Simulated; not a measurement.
# La3P7, a composed functional: a self-consistent calculation at fixed positions

Program: an electronic-structure code (development build), plane waves with its own PAW datasets. The cell is a crystal's, with a point defect. It was generated, and needn't be a real material.

## Input

Lengths are in Å, energies in eV and positions fractional. Keys for the starting density, mixing and convergence are left out.

```yaml
crystal:
  lattice:
    - [4.263059, -0.022234, 0.003348]
    - [2.194934, -12.199534, -0.082712]
    - [-0.003413, -0.030165, -4.369759]
  atoms:
    - { symbol: La, position: [0.015476, 0.022941, 0.985523] }
    - { symbol: P, position: [0.213648, 0.638223, 0.974563] }
    - { symbol: La, position: [0.832731, 0.369677, 0.961922] }
    - { symbol: P, position: [0.530076, 0.014735, 0.471557] }
    - { symbol: P, position: [0.422014, 0.193506, 0.982599] }
    - { symbol: La, position: [0.632293, 0.804271, 0.005126] }
    - { symbol: P, position: [0.103988, 0.806931, 0.474506] }
    - { symbol: P, position: [0.886542, 0.183236, 0.493306] }
    - { symbol: P, position: [0.219891, 0.44508, 0.437561] }
    - { symbol: P, position: [0.695682, 0.569809, 0.541495] }
kpoints:
  mp_grid: { grid: [4, 2, 4], shift: [0.5, 0.0, 0.5] }
magnetization:
  spin_polarized: false
scf:
  occupations: { method: fermi_dirac, width: 0.1174 }
  lower_state_search: "off"
hamiltonian:
  pseudopotentials: { kind: paw }
  xc: { exchange: { pbe: 0.71, slater: 0.29 }, correlation: lyp }
basis:
  ecutwfc: 420
```

## Result

- Free energy: -23734.6952 eV per cell, -2373.4695 eV per atom (its zero depends on the PAW datasets)
- Energy extrapolated to zero smearing: -23734.5537 eV per cell
- Valence electrons: 68
- k-points at the start of the run: 16
- Spin: not polarised

Electrons near each atom are the smooth valence density's integral over a sphere (radii in Å: La 1.40, P 1.39). The spheres may overlap, only waves up to 11 Å⁻¹ are summed, and the values aren't ionic charges.

| Atom | Electrons |
|---|---|
| La 1 | 8.34 |
| P 2 | 4.12 |
| La 3 | 8.21 |
| P 4 | 4.32 |
| P 5 | 4.28 |
| La 6 | 8.29 |
| P 7 | 4.34 |
| P 8 | 4.25 |
| P 9 | 4.29 |
| P 10 | 4.13 |

Long-wave Fourier components of the smooth valence density, as its integral over the cell times exp(-iG·r), in electrons:

| h k l | d, Å | Re | Im |
|---|---|---|---|
| 0 1 0 | 12.187 | 4.73 | -0.04 |
| 0 2 0 | 6.093 | 1.08 | 3.15 |
| 0 0 1 | 4.369 | 10.4 | 1.16 |
| 1 1 0 | 4.207 | 2.19 | -4.73 |
| 1 0 0 | 4.192 | 4.51 | 5.63 |
| 0 1 1 | 4.131 | 4.09 | -1.18 |
| 0 1 -1 | 4.095 | 2.23 | 0.94 |
| 0 3 0 | 4.062 | 0.36 | -7.79 |
| 1 2 0 | 3.791 | -0.77 | -1.46 |
| 1 -1 0 | 3.759 | -1.00 | 3.49 |
| 0 2 1 | 3.574 | -3.05 | 3.59 |
| 0 2 -1 | 3.528 | -4.43 | 3.75 |
| 1 3 0 | 3.226 | 6.25 | -3.47 |
| 1 -2 0 | 3.192 | 7.19 | -2.85 |

This state isn't known to be the ground state.
